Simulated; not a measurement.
# Ti2Fe2Rh6, a composed functional: a self-consistent calculation at fixed positions

Program: an electronic-structure code (development build), plane waves with its own PAW datasets. The cell is a known structure type with other elements put in, at an estimated volume. It was generated, and needn't be a real material.

## Input

Lengths are in Å, energies in eV and positions fractional. Keys for the starting density, mixing and convergence are left out.

```yaml
crystal:
  lattice:
    - [5.66067144, 0.0, 0.0]
    - [-2.83033572, 4.90229241, 0.0]
    - [-2.83033572, 1.63409713, 5.22556081]
  atoms:
    - { symbol: Ti, position: [0.35543, 0.64457, 0.06629] }
    - { symbol: Ti, position: [0.64457, 0.35543, 0.93371] }
    - { symbol: Fe, position: [0.14643, 0.85357, 0.43929] }
    - { symbol: Fe, position: [0.85357, 0.14643, 0.56071] }
    - { symbol: Rh, position: [0.56215, 0.77853, 0.73494] }
    - { symbol: Rh, position: [0.22147, 0.04868, 0.73494] }
    - { symbol: Rh, position: [0.95132, 0.43785, 0.73494] }
    - { symbol: Rh, position: [0.43785, 0.22147, 0.26506] }
    - { symbol: Rh, position: [0.77853, 0.95132, 0.26506] }
    - { symbol: Rh, position: [0.04868, 0.56215, 0.26506] }
kpoints:
  mp_grid: { grid: [4, 4, 4], shift: [0.0, 0.0, 0.5] }
magnetization:
  spin_polarized: false
scf:
  occupations: { method: gaussian, width: 0.0409 }
  lower_state_search: "off"
hamiltonian:
  pseudopotentials: { kind: paw }
  xc: { exchange: { rpbe: 0.21, rpw86: 0.79 }, correlation: lda }
basis:
  ecutwfc: 420
```

## Result

- Free energy: -53066.8129 eV per cell, -5306.6813 eV per atom (its zero depends on the PAW datasets)
- Energy extrapolated to zero smearing: -53066.8057 eV per cell
- Valence electrons: 158
- k-points at the start of the run: 12
- Spin: not polarised

Electrons near each atom are the smooth valence density's integral over a sphere (radii in Å: Ti 1.40, Fe 1.40, Rh 1.40). The spheres may overlap, only waves up to 11 Å⁻¹ are summed, and the values aren't ionic charges.

| Atom | Electrons |
|---|---|
| Ti 1 | 11.80 |
| Ti 2 | 11.80 |
| Fe 3 | 17.58 |
| Fe 4 | 17.58 |
| Rh 5 | 16.75 |
| Rh 6 | 16.75 |
| Rh 7 | 16.75 |
| Rh 8 | 16.75 |
| Rh 9 | 16.75 |
| Rh 10 | 16.75 |

Long-wave Fourier components of the smooth valence density, as its integral over the cell times exp(-iG·r), in electrons:

| h k l | d, Å | Re | Im |
|---|---|---|---|
| 0 0 1 | 5.226 | -16.2 | 0.00 |
| 0 1 0 | 4.679 | 10.7 | 0.00 |
| 1 0 0 | 4.679 | 10.7 | 0.00 |
| 1 -1 -1 | 4.679 | 10.7 | 0.00 |
| 0 1 1 | 4.156 | -19.9 | 0.00 |
| 1 0 -1 | 4.156 | -19.9 | 0.00 |
| 1 -1 0 | 4.156 | -19.9 | 0.00 |
| 0 1 -1 | 3.061 | -26.9 | 0.00 |
| 1 0 1 | 3.061 | -26.9 | 0.00 |
| 1 -1 -2 | 3.061 | -26.9 | 0.00 |
| 1 1 0 | 2.830 | 6.97 | 0.00 |
| 1 -2 -1 | 2.830 | 6.97 | 0.00 |
| 2 -1 -1 | 2.830 | 6.97 | 0.00 |
| 0 1 2 | 2.641 | -2.96 | 0.00 |

This state isn't known to be the ground state.
